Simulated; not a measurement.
# YOs2Si2, r2SCAN: a self-consistent calculation at fixed positions

Program: an electronic-structure code (development build), plane waves with its own PAW datasets. The cell is a slab in vacuum. It was generated, and needn't be a real material.

## Input

Lengths are in Å, energies in eV and positions fractional. Keys for the starting density, mixing and convergence are left out.

```yaml
crystal:
  lattice:
    - [4.055954, 0.0, 0.0]
    - [0.012091, 4.049414, 0.0]
    - [0.0, 0.0, 12.451857]
  atoms:
    - { symbol: "Y", position: [0.543213, 0.551331, 0.335957] }
    - { symbol: Os, position: [0.057551, 0.540429, 0.139733] }
    - { symbol: Os, position: [0.570737, 0.014824, 0.142644] }
    - { symbol: Si, position: [0.550801, 0.537871, 0.040258] }
    - { symbol: Si, position: [0.059627, 0.052327, 0.232856] }
kpoints:
  mp_grid: { grid: [5, 5, 1], shift: [0.5, 0.5, 0.0] }
magnetization:
  spin_polarized: false
scf:
  occupations: { method: fermi_dirac }
  lower_state_search: "off"
hamiltonian:
  pseudopotentials: { kind: paw }
  xc: r2scan
basis:
  ecutwfc: 500
```

## Result

- Free energy: -27932.8820 eV per cell, -5586.5764 eV per atom (its zero depends on the PAW datasets)
- Energy extrapolated to zero smearing: -27932.8353 eV per cell
- Valence electrons: 51
- k-points at the start of the run: 13
- Spin: not polarised

Electrons near each atom are the smooth valence density's integral over a sphere (radii in Å: Y 1.40, Os 1.40, Si 1.40). The spheres may overlap, only waves up to 11 Å⁻¹ are summed, and the values aren't ionic charges.

| Atom | Electrons |
|---|---|
| Y 1 | 8.74 |
| Os 2 | 15.23 |
| Os 3 | 15.24 |
| Si 4 | 3.83 |
| Si 5 | 4.28 |

Long-wave Fourier components of the smooth valence density, as its integral over the cell times exp(-iG·r), in electrons:

| h k l | d, Å | Re | Im |
|---|---|---|---|
| 0 0 1 | 12.452 | 18.3 | -37.5 |
| 0 0 2 | 6.226 | -10.3 | -21.6 |
| 0 0 3 | 4.151 | -13.0 | -10.4 |
| 1 0 0 | 4.056 | -6.03 | 2.52 |
| 0 1 0 | 4.049 | -5.97 | 3.77 |
| 1 0 1 | 3.857 | 3.71 | 4.11 |
| 1 0 -1 | 3.857 | 0.35 | -3.91 |
| 0 1 1 | 3.851 | 4.28 | 4.16 |
| 0 1 -1 | 3.851 | -1.06 | -3.20 |
| 1 0 2 | 3.398 | 0.14 | -5.07 |
| 1 0 -2 | 3.398 | 1.14 | 4.69 |
| 0 1 2 | 3.395 | -0.09 | -5.06 |
| 0 1 -2 | 3.395 | -0.22 | 4.12 |
| 0 0 4 | 3.113 | -18.6 | 2.42 |

This state isn't known to be the ground state.
